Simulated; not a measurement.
# S4Cu2Na2, PBEsol: a self-consistent calculation at fixed positions

Program: an electronic-structure code (development build), plane waves with its own PAW datasets. The cell is a known structure type with other elements put in, at an estimated volume. It was generated, and needn't be a real material.

## Input

Lengths are in Å, energies in eV and positions fractional. Keys for the starting density, mixing and convergence are left out.

```yaml
crystal:
  lattice:
    - [1.653112, 2.863273, 0.0]
    - [-1.653112, 2.863273, 0.0]
    - [0.0, 0.0, 14.262143]
  atoms:
    - { symbol: S, position: [0.3333, 0.3334, 0.142] }
    - { symbol: S, position: [0.6666, 0.6667, 0.642] }
    - { symbol: S, position: [0.3333, 0.3334, 0.358] }
    - { symbol: S, position: [0.6667, 0.6667, 0.858] }
    - { symbol: Cu, position: [0.0, 0.0, 0.25] }
    - { symbol: Cu, position: [0.0, 0.0, 0.75] }
    - { symbol: Na, position: [0.0, 0.0, 0.0] }
    - { symbol: Na, position: [0.0, 0.0, 0.5] }
kpoints:
  mp_grid: { grid: [6, 6, 2], shift: [0.0, 0.0, 0.5] }
magnetization:
  spin_polarized: true
  magnetic_field: -8.86
scf:
  occupations: { method: gaussian, width: 0.0238 }
hamiltonian:
  pseudopotentials: { kind: paw }
  xc: pbesol
basis:
  ecutwfc: 420
```

## Result

- Free energy: -19670.7191 eV per cell, -2458.8399 eV per atom (its zero depends on the PAW datasets)
- Energy extrapolated to zero smearing: -19670.7189 eV per cell
- Valence electrons: 80
- k-points at the start of the run: 21
- Spin: collinear
- Total spin moment of the cell: about -0.3 μB

Electrons near each atom are the smooth valence density's integral over a sphere (radii in Å: S 1.32, Cu 1.40, Na 1.40). The spheres may overlap, only waves up to 11 Å⁻¹ are summed, and the values aren't ionic charges. The spin moments are the program's own, from other spheres that don't overlap.

| Atom | Electrons | Spin moment, μB |
|---|---|---|
| S 1 | 5.24 | -0.04 |
| S 2 | 5.24 | -0.04 |
| S 3 | 5.24 | -0.04 |
| S 4 | 5.24 | -0.04 |
| Cu 5 | 18.57 | -0.06 |
| Cu 6 | 18.57 | -0.06 |
| Na 7 | 8.44 | 0.00 |
| Na 8 | 8.44 | 0.00 |

Long-wave Fourier components of the smooth valence density, as its integral over the cell times exp(-iG·r), in electrons:

| h k l | d, Å | Re | Im |
|---|---|---|---|
| 0 0 2 | 7.131 | -23.7 | 0.00 |
| 0 0 4 | 3.566 | 33.0 | 0.00 |
| 0 1 0 | 2.863 | 36.7 | 0.00 |
| 1 1 0 | 2.863 | 36.7 | 0.00 |
| 1 0 0 | 2.863 | 36.7 | 0.00 |
| 0 1 1 | 2.807 | -6.16 | 0.00 |
| 0 1 -1 | 2.807 | 6.16 | 0.00 |
| 1 1 1 | 2.807 | 6.16 | 0.00 |
| 1 1 -1 | 2.807 | -6.17 | 0.00 |
| 1 0 1 | 2.807 | -6.16 | 0.00 |
| 1 0 -1 | 2.807 | 6.17 | 0.00 |
| 0 1 2 | 2.657 | -13.9 | 0.00 |
| 0 1 -2 | 2.657 | -13.9 | 0.00 |
| 1 1 2 | 2.657 | -13.9 | 0.00 |

This state isn't known to be the ground state.
